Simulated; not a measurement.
# Ba3In3Sn3, r2SCAN: a self-consistent calculation at fixed positions

Program: an electronic-structure code (development build), plane waves with its own PAW datasets. The cell is a known structure type with other elements put in, at an estimated volume. It was generated, and needn't be a real material.

## Input

Lengths are in Å, energies in eV and positions fractional. Keys for the starting density, mixing and convergence are left out.

```yaml
crystal:
  lattice:
    - [4.29378, 7.43704, 0.0]
    - [-4.29378, 7.43704, 0.0]
    - [0.0, 0.0, 5.088961]
  atoms:
    - { symbol: Ba, position: [0.4195, 0.5805, 0.0] }
    - { symbol: Ba, position: [0.5805, 0.0, 0.0] }
    - { symbol: Ba, position: [0.0, 0.4195, 0.0] }
    - { symbol: In, position: [0.0, 0.0, 0.0] }
    - { symbol: Sn, position: [0.241, 0.0, 0.5] }
    - { symbol: Sn, position: [0.0, 0.759, 0.5] }
    - { symbol: Sn, position: [0.759, 0.241, 0.5] }
    - { symbol: In, position: [0.6667, 0.6666, 0.5] }
    - { symbol: In, position: [0.3333, 0.3334, 0.5] }
kpoints:
  mp_grid: { grid: [3, 3, 4], shift: [0.0, 0.0, 0.0] }
magnetization:
  spin_polarized: false
scf:
  occupations: { method: methfessel_paxton, width: 0.0792 }
  lower_state_search: "off"
hamiltonian:
  pseudopotentials: { kind: paw }
  xc: r2scan
basis:
  ecutwfc: 500
```

## Result

- Free energy: -52849.0170 eV per cell, -5872.1130 eV per atom (its zero depends on the PAW datasets)
- Energy extrapolated to zero smearing: -52849.0162 eV per cell
- Valence electrons: 111
- k-points at the start of the run: 12
- Spin: not polarised

Electrons near each atom are the smooth valence density's integral over a sphere (radii in Å: Ba 1.40, In 1.40, Sn 1.40). The spheres may overlap, only waves up to 11 Å⁻¹ are summed, and the values aren't ionic charges.

| Atom | Electrons |
|---|---|
| Ba 1 | 7.34 |
| Ba 2 | 7.34 |
| Ba 3 | 7.34 |
| In 4 | 11.36 |
| Sn 5 | 12.11 |
| Sn 6 | 12.11 |
| Sn 7 | 12.11 |
| In 8 | 11.43 |
| In 9 | 11.43 |

Long-wave Fourier components of the smooth valence density, as its integral over the cell times exp(-iG·r), in electrons:

| h k l | d, Å | Re | Im |
|---|---|---|---|
| 0 1 0 | 7.437 | 7.94 | 0.00 |
| 1 1 0 | 7.437 | 7.95 | 0.00 |
| 1 0 0 | 7.437 | 7.95 | 0.00 |
| 0 0 1 | 5.089 | -25.0 | 0.00 |
| 1 2 0 | 4.294 | 13.4 | -9.71 |
| 1 -1 0 | 4.294 | 13.4 | -9.71 |
| 2 1 0 | 4.294 | 13.4 | 9.71 |
| 0 1 1 | 4.200 | 3.62 | 0.00 |
| 0 1 -1 | 4.200 | 3.62 | 0.00 |
| 1 0 1 | 4.200 | 3.61 | 0.00 |
| 1 0 -1 | 4.200 | 3.61 | 0.00 |
| 1 1 1 | 4.200 | 3.61 | 0.00 |
| 1 1 -1 | 4.200 | 3.61 | 0.00 |
| 1 2 1 | 3.282 | -5.17 | 23.7 |

This state isn't known to be the ground state.
